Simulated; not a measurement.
# Be2H4, r2SCAN: a self-consistent calculation at fixed positions

Program: an electronic-structure code (development build), plane waves with its own PAW datasets. The cell is a known structure type with other elements put in, at an estimated volume. It was generated, and needn't be a real material.

## Input

Lengths are in Å, energies in eV and positions fractional. Keys for the starting density, mixing and convergence are left out.

```yaml
crystal:
  lattice:
    - [4.126494, 0.0, 0.0]
    - [0.0, 4.126494, 0.0]
    - [0.0, 0.0, 2.584653]
  atoms:
    - { symbol: Be, position: [0.0, 0.0, 0.0] }
    - { symbol: Be, position: [0.5, 0.5, 0.5] }
    - { symbol: H, position: [0.3001, 0.3001, 0.0] }
    - { symbol: H, position: [0.1999, 0.8001, 0.5] }
    - { symbol: H, position: [0.6999, 0.6999, 0.0] }
    - { symbol: H, position: [0.8001, 0.1999, 0.5] }
kpoints:
  mp_grid: { grid: [4, 4, 7], shift: [0.0, 0.0, 0.0] }
magnetization:
  spin_polarized: false
scf:
  occupations: { method: gaussian, width: 0.2139 }
  lower_state_search: "off"
hamiltonian:
  pseudopotentials: { kind: paw }
  xc: r2scan
basis:
  ecutwfc: 500
```

## Result

- Free energy: -249.3499 eV per cell, -41.5583 eV per atom (its zero depends on the PAW datasets)
- Energy extrapolated to zero smearing: -249.3499 eV per cell
- Valence electrons: 8
- k-points at the start of the run: 24
- Spin: not polarised

Electrons near each atom are the smooth valence density's integral over a sphere (radii in Å: Be 1.31, H 0.66). The spheres may overlap, only waves up to 11 Å⁻¹ are summed, and the values aren't ionic charges.

| Atom | Electrons |
|---|---|
| Be 1 | 1.69 |
| Be 2 | 1.69 |
| H 3 | 0.69 |
| H 4 | 0.69 |
| H 5 | 0.69 |
| H 6 | 0.69 |

Long-wave Fourier components of the smooth valence density, as its integral over the cell times exp(-iG·r), in electrons:

| h k l | d, Å | Re | Im |
|---|---|---|---|
| 1 1 0 | 2.918 | 1.05 | 0.00 |
| 1 -1 0 | 2.918 | 1.05 | 0.00 |
| 0 1 1 | 2.190 | -0.61 | 0.00 |
| 0 1 -1 | 2.190 | -0.61 | 0.00 |
| 1 0 1 | 2.190 | -0.61 | 0.00 |
| 1 0 -1 | 2.190 | -0.61 | 0.00 |
| 0 2 0 | 2.063 | -1.50 | 0.00 |
| 2 0 0 | 2.063 | -1.50 | 0.00 |
| 1 1 1 | 1.935 | -1.66 | 0.00 |
| 1 1 -1 | 1.935 | -1.66 | 0.00 |
| 1 -1 1 | 1.935 | 1.66 | 0.00 |
| 1 -1 -1 | 1.935 | 1.66 | 0.00 |
| 1 2 0 | 1.845 | 0.98 | 0.00 |
| 1 -2 0 | 1.845 | -0.98 | 0.00 |

This state isn't known to be the ground state.
